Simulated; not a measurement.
# Na3AlHg6, a composed functional: a self-consistent calculation at fixed positions

Program: an electronic-structure code (development build), plane waves with its own PAW datasets. The cell is a known structure type with other elements put in, at an estimated volume. It was generated, and needn't be a real material.

## Input

Lengths are in Å, energies in eV and positions fractional. Keys for the starting density, mixing and convergence are left out.

```yaml
crystal:
  lattice:
    - [0.0, 4.669098, 4.669098]
    - [4.669098, 0.0, 4.669098]
    - [4.669098, 4.669098, 0.0]
  atoms:
    - { symbol: Na, position: [0.0, 0.0, 0.0] }
    - { symbol: Na, position: [0.25, 0.25, 0.25] }
    - { symbol: Na, position: [0.75, 0.75, 0.75] }
    - { symbol: Al, position: [0.5, 0.5, 0.5] }
    - { symbol: Hg, position: [0.2838, 0.2838, 0.7162] }
    - { symbol: Hg, position: [0.7162, 0.7162, 0.2838] }
    - { symbol: Hg, position: [0.7162, 0.2838, 0.2838] }
    - { symbol: Hg, position: [0.2838, 0.7162, 0.7162] }
    - { symbol: Hg, position: [0.2838, 0.7162, 0.2838] }
    - { symbol: Hg, position: [0.7162, 0.2838, 0.7162] }
kpoints:
  mp_grid: { grid: [4, 4, 4], shift: [0.0, 0.0, 0.0] }
magnetization:
  spin_polarized: false
scf:
  occupations: { method: gaussian, width: 0.2807 }
  lower_state_search: "off"
hamiltonian:
  pseudopotentials: { kind: paw }
  xc: { exchange: b88, correlation: pbe }
basis:
  ecutwfc: 420
```

## Result

- Free energy: -88122.4569 eV per cell, -8812.2457 eV per atom (its zero depends on the PAW datasets)
- Energy extrapolated to zero smearing: -88122.4052 eV per cell
- Valence electrons: 150
- k-points at the start of the run: 8
- Spin: not polarised

Electrons near each atom are the smooth valence density's integral over a sphere (radii in Å: Na 1.40, Al 1.40, Hg 1.40). The spheres may overlap, only waves up to 11 Å⁻¹ are summed, and the values aren't ionic charges.

| Atom | Electrons |
|---|---|
| Na 1 | 8.80 |
| Na 2 | 8.26 |
| Na 3 | 8.26 |
| Al 4 | 7.53 |
| Hg 5 | 18.98 |
| Hg 6 | 18.98 |
| Hg 7 | 18.98 |
| Hg 8 | 18.98 |
| Hg 9 | 18.98 |
| Hg 10 | 18.98 |

Long-wave Fourier components of the smooth valence density, as its integral over the cell times exp(-iG·r), in electrons:

| h k l | d, Å | Re | Im |
|---|---|---|---|
| 0 0 1 | 5.391 | -15.5 | 0.00 |
| 0 1 0 | 5.391 | -15.5 | 0.00 |
| 1 0 0 | 5.391 | -15.5 | 0.00 |
| 1 1 1 | 5.391 | -15.5 | 0.00 |
| 0 1 1 | 4.669 | 29.2 | 0.00 |
| 1 0 1 | 4.669 | 29.2 | 0.00 |
| 1 1 0 | 4.669 | 29.2 | 0.00 |
| 0 1 -1 | 3.302 | -0.63 | 0.00 |
| 1 0 -1 | 3.302 | -0.63 | 0.00 |
| 1 1 2 | 3.302 | -0.63 | 0.00 |
| 1 -1 0 | 3.302 | -0.63 | 0.00 |
| 1 2 1 | 3.302 | -0.63 | 0.00 |
| 2 1 1 | 3.302 | -0.63 | 0.00 |
| 0 1 2 | 2.816 | 10.1 | 0.00 |

This state isn't known to be the ground state.
